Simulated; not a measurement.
# Ta8Al2C6, LDA: a self-consistent calculation at fixed positions

Program: an electronic-structure code (development build), plane waves with its own PAW datasets. The cell is disordered. It was generated, and needn't be a real material.

## Input

Lengths are in Å, energies in eV and positions fractional. Keys for the starting density, mixing and convergence are left out.

```yaml
crystal:
  lattice:
    - [6.221165, -0.122528, 0.281748]
    - [-1.163078, 5.100081, -0.484797]
    - [0.417182, -0.015597, 6.703055]
  atoms:
    - { symbol: Ta, position: [0.615063, 0.254655, 0.408959] }
    - { symbol: Ta, position: [0.442955, 0.521761, 0.155077] }
    - { symbol: Ta, position: [0.02194, 0.131442, 0.292438] }
    - { symbol: Ta, position: [0.800494, 0.757003, 0.881894] }
    - { symbol: Ta, position: [0.229736, 0.847617, 0.996596] }
    - { symbol: Ta, position: [0.202768, 0.296966, 0.829534] }
    - { symbol: Ta, position: [0.774623, 0.266427, 0.007548] }
    - { symbol: Ta, position: [0.007048, 0.63523, 0.351896] }
    - { symbol: Al, position: [0.899909, 0.38813, 0.656451] }
    - { symbol: Al, position: [0.24047, 0.686162, 0.636242] }
    - { symbol: C, position: [0.569454, 0.402271, 0.745769] }
    - { symbol: C, position: [0.231497, 0.027171, 0.552869] }
    - { symbol: C, position: [0.879079, 0.931356, 0.586735] }
    - { symbol: C, position: [0.319216, 0.950911, 0.312558] }
    - { symbol: C, position: [0.673401, 0.651671, 0.578511] }
    - { symbol: C, position: [0.56248, 0.917548, 0.606418] }
kpoints:
  mp_grid: { grid: [3, 4, 3], shift: [0.0, 0.5, 0.5] }
magnetization:
  spin_polarized: false
scf:
  occupations: { method: fermi_dirac }
  lower_state_search: "off"
hamiltonian:
  pseudopotentials: { kind: paw }
  xc: lda
basis:
  ecutwfc: 420
```

## Result

- Free energy: -79927.0053 eV per cell, -4995.4378 eV per atom (its zero depends on the PAW datasets)
- Energy extrapolated to zero smearing: -79926.8448 eV per cell
- Valence electrons: 134
- k-points at the start of the run: 18
- Spin: not polarised

Electrons near each atom are the smooth valence density's integral over a sphere (radii in Å: Ta 1.40, Al 1.40, C 1.06). The spheres may overlap, only waves up to 11 Å⁻¹ are summed, and the values aren't ionic charges.

| Atom | Electrons |
|---|---|
| Ta 1 | 11.69 |
| Ta 2 | 11.29 |
| Ta 3 | 11.59 |
| Ta 4 | 11.66 |
| Ta 5 | 11.52 |
| Ta 6 | 11.61 |
| Ta 7 | 11.51 |
| Ta 8 | 11.80 |
| Al 9 | 3.36 |
| Al 10 | 3.18 |
| C 11 | 3.83 |
| C 12 | 3.83 |
| C 13 | 3.82 |
| C 14 | 3.91 |
| C 15 | 4.04 |
| C 16 | 3.68 |

Long-wave Fourier components of the smooth valence density, as the integral over the cell of the density times exp(-iG·r), in electrons:

| h k l | d, Å | Re | Im |
|---|---|---|---|
| 0 0 1 | 6.653 | 6.76 | -7.27 |
| 1 0 0 | 6.019 | 8.22 | 2.08 |
| 0 1 0 | 5.076 | -2.29 | -5.25 |
| 1 0 1 | 4.662 | -3.92 | -7.94 |
| 1 -1 0 | 4.428 | 4.82 | -11.0 |
| 1 0 -1 | 4.288 | 4.11 | -2.08 |
| 0 1 -1 | 4.212 | -1.18 | 1.11 |
| 1 -1 1 | 3.941 | 0.29 | 16.9 |
| 0 1 1 | 3.880 | -9.05 | 3.54 |
| 1 1 0 | 3.495 | 11.6 | -1.29 |
| 1 -1 -1 | 3.475 | 5.54 | -4.11 |
| 0 0 2 | 3.327 | 3.50 | 15.7 |
| 1 1 -1 | 3.107 | 8.37 | 12.9 |
| 1 1 1 | 3.082 | 7.61 | -22.1 |

This state isn't known to be the ground state.
